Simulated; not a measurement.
# TbS2Rb, RPBE with spin-orbit coupling: a self-consistent calculation at fixed positions

Program: an electronic-structure code (development build), plane waves with its own PAW datasets. The cell is a known structure type with other elements put in, at an estimated volume. It was generated, and needn't be a real material.

## Input

Lengths are in Å, energies in eV and positions fractional. Keys for the starting density, mixing and convergence are left out.

```yaml
crystal:
  lattice:
    - [2.03523998, 3.52513785, 0.0]
    - [-2.03523998, 3.52513785, 0.0]
    - [-2.03523998, 1.17504294, 7.52733018]
  atoms:
    - { symbol: Tb, position: [0.5, 0.0, 0.5], spin: 6, spin_axis: [-0.25809, 0.14901, 0.95456] }
    - { symbol: S, position: [0.2319, 0.5362, 0.6957] }
    - { symbol: S, position: [0.7681, 0.4638, 0.3043] }
    - { symbol: Rb, position: [0.0, 0.0, 0.0] }
kpoints:
  mp_grid: { grid: [5, 5, 3], shift: [0.0, 0.0, 0.0] }
magnetization:
  noncollinear: true
  spin_orbit: true
scf:
  occupations: { method: fermi_dirac }
hamiltonian:
  pseudopotentials: { kind: paw_fr }
  xc: rpbe
basis:
  ecutwfc: 420
```

## Result

- Free energy: -15058.8381 eV per cell, -3764.7095 eV per atom (its zero depends on the PAW datasets)
- Energy extrapolated to zero smearing: -15058.7785 eV per cell
- Valence electrons: 40
- k-points at the start of the run: 38
- Spin: spinor wavefunctions
- Total spin moment of the cell: about (-4.3, 2.5, 3.2) μB

Electrons near each atom are the smooth valence density's integral over a sphere (radii in Å: Tb 1.40, S 1.32, Rb 1.40). The spheres may overlap, only waves up to 11 Å⁻¹ are summed, and the values aren't ionic charges. The spin moments are the program's own, under a smooth weight round each atom that overlaps its neighbours', so an atom can show some of a neighbour's spin and they needn't add up to the total.

| Atom | Electrons | Spin moment (x, y, z), μB |
|---|---|---|
| Tb 1 | 16.68 | -4.08, 2.35, 3.06 |
| S 2 | 5.41 | -0.01, 0.01, 0.02 |
| S 3 | 5.41 | -0.01, 0.01, 0.02 |
| Rb 4 | 7.50 | 0.00, 0.00, 0.00 |

Long-wave Fourier components of the smooth valence density, as its integral over the cell times exp(-iG·r), in electrons:

| h k l | d, Å | Re | Im |
|---|---|---|---|
| 0 0 1 | 7.527 | -13.1 | 0.00 |
| 0 0 2 | 3.764 | 12.9 | 0.00 |
| 0 1 1 | 3.483 | -6.97 | 0.00 |
| 1 0 0 | 3.483 | -6.97 | 0.00 |
| 1 1 0 | 3.483 | -6.97 | 0.00 |
| 0 1 0 | 3.365 | 10.9 | 0.00 |
| 1 0 -1 | 3.365 | 10.9 | 0.00 |
| 1 1 1 | 3.365 | 10.9 | 0.00 |
| 1 1 -1 | 2.990 | 20.5 | 0.00 |
| 0 1 2 | 2.990 | 20.5 | 0.00 |
| 1 0 1 | 2.990 | 20.5 | 0.00 |
| 0 1 -1 | 2.779 | -4.57 | 0.00 |
| 1 0 -2 | 2.779 | -4.57 | 0.00 |
| 1 1 2 | 2.779 | -4.57 | 0.00 |

This state isn't known to be the ground state. An open f shell has many self-consistent states, and a run often ends in a higher one.
